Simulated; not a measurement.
# NbRu, a composed functional: a self-consistent calculation at fixed positions

Program: an electronic-structure code (development build), plane waves with its own PAW datasets. The cell is a known structure type with other elements put in, at an estimated volume. It was generated, and needn't be a real material.

## Input

Lengths are in Å, energies in eV and positions fractional. Keys for the starting density, mixing and convergence are left out.

```yaml
crystal:
  lattice:
    - [3.156676, 0.0, 0.0]
    - [0.0, 3.156676, 0.0]
    - [0.0, 0.0, 3.156676]
  atoms:
    - { symbol: Nb, position: [0.5, 0.5, 0.5] }
    - { symbol: Ru, position: [0.0, 0.0, 0.0] }
kpoints:
  mp_grid: { grid: [6, 6, 6], shift: [0.0, 0.0, 0.0] }
magnetization:
  spin_polarized: false
scf:
  occupations: { method: fermi_dirac }
  lower_state_search: "off"
hamiltonian:
  pseudopotentials: { kind: paw }
  xc: { exchange: r2scan, correlation: pbe }
basis:
  ecutwfc: 500
```

## Result

- Free energy: -10453.5468 eV per cell, -5226.7734 eV per atom (its zero depends on the PAW datasets)
- Energy extrapolated to zero smearing: -10453.5036 eV per cell
- Valence electrons: 29
- k-points at the start of the run: 20
- Spin: not polarised

Electrons near each atom are the smooth valence density's integral over a sphere (radii in Å: Nb 1.40, Ru 1.40). The spheres may overlap, only waves up to 11 Å⁻¹ are summed, and the values aren't ionic charges.

| Atom | Electrons |
|---|---|
| Nb 1 | 11.44 |
| Ru 2 | 15.34 |

Long-wave Fourier components of the smooth valence density, as its integral over the cell times exp(-iG·r), in electrons:

| h k l | d, Å | Re | Im |
|---|---|---|---|
| 0 0 1 | 3.157 | 2.98 | 0.00 |
| 0 1 0 | 3.157 | 2.98 | 0.00 |
| 1 0 0 | 3.157 | 2.98 | 0.00 |
| 0 1 1 | 2.232 | 11.3 | 0.00 |
| 0 1 -1 | 2.232 | 11.3 | 0.00 |
| 1 0 1 | 2.232 | 11.3 | 0.00 |
| 1 0 -1 | 2.232 | 11.3 | 0.00 |
| 1 1 0 | 2.232 | 11.3 | 0.00 |
| 1 -1 0 | 2.232 | 11.3 | 0.00 |
| 1 1 1 | 1.823 | 1.79 | 0.00 |
| 1 1 -1 | 1.823 | 1.79 | 0.00 |
| 1 -1 1 | 1.823 | 1.79 | 0.00 |
| 1 -1 -1 | 1.823 | 1.79 | 0.00 |
| 0 0 2 | 1.578 | 5.63 | 0.00 |

This state isn't known to be the ground state.
